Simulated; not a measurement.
# MgCl2, PBE: a self-consistent calculation at fixed positions

Program: an electronic-structure code (development build), plane waves with its own PAW datasets. The cell is a known structure type with other elements put in, at an estimated volume. It was generated, and needn't be a real material.

## Input

Lengths are in Å, energies in eV and positions fractional. Keys for the starting density, mixing and convergence are left out.

```yaml
crystal:
  lattice:
    - [3.700983, 0.0, 0.0]
    - [-1.850492, 3.205146, 0.0]
    - [0.0, -2.136761, 5.847001]
  atoms:
    - { symbol: Mg, position: [0.0, 0.0, 0.0] }
    - { symbol: Cl, position: [0.25, 0.5, 0.75] }
    - { symbol: Cl, position: [0.75, 0.5, 0.25] }
kpoints:
  mp_grid: { grid: [6, 6, 3], shift: [0.0, 0.5, 0.5] }
magnetization:
  spin_polarized: false
scf:
  occupations: { method: fermi_dirac, width: 0.032 }
  lower_state_search: "off"
hamiltonian:
  pseudopotentials: { kind: paw }
  xc: pbe
basis:
  ecutwfc: 420
```

## Result

- Free energy: -4088.2951 eV per cell, -1362.7650 eV per atom (its zero depends on the PAW datasets)
- Energy extrapolated to zero smearing: -4088.2951 eV per cell
- Valence electrons: 24
- k-points at the start of the run: 33
- Spin: not polarised

Electrons near each atom are the smooth valence density's integral over a sphere (radii in Å: Mg 1.40, Cl 1.28). The spheres may overlap, only waves up to 11 Å⁻¹ are summed, and the values aren't ionic charges.

| Atom | Electrons |
|---|---|
| Mg 1 | 8.85 |
| Cl 2 | 6.24 |
| Cl 3 | 6.24 |

Long-wave Fourier components of the smooth valence density, as its integral over the cell times exp(-iG·r), in electrons:

| h k l | d, Å | Re | Im |
|---|---|---|---|
| 0 0 1 | 5.847 | 8.69 | 0.00 |
| 1 0 0 | 3.153 | 7.13 | 0.00 |
| 1 -1 0 | 3.153 | 7.13 | 0.00 |
| 0 1 -1 | 3.153 | 7.13 | 0.00 |
| 1 -1 1 | 3.010 | -0.05 | 0.00 |
| 0 1 0 | 3.010 | -0.05 | 0.00 |
| 1 0 -1 | 3.010 | -0.05 | 0.00 |
| 0 0 2 | 2.924 | 0.22 | 0.00 |
| 0 1 -2 | 2.588 | 12.1 | 0.00 |
| 1 0 1 | 2.588 | 12.1 | 0.00 |
| 1 -1 -1 | 2.588 | 12.1 | 0.00 |
| 1 0 -2 | 2.366 | 6.19 | 0.00 |
| 1 -1 2 | 2.366 | 6.19 | 0.00 |
| 0 1 1 | 2.366 | 6.19 | 0.00 |

This state isn't known to be the ground state.
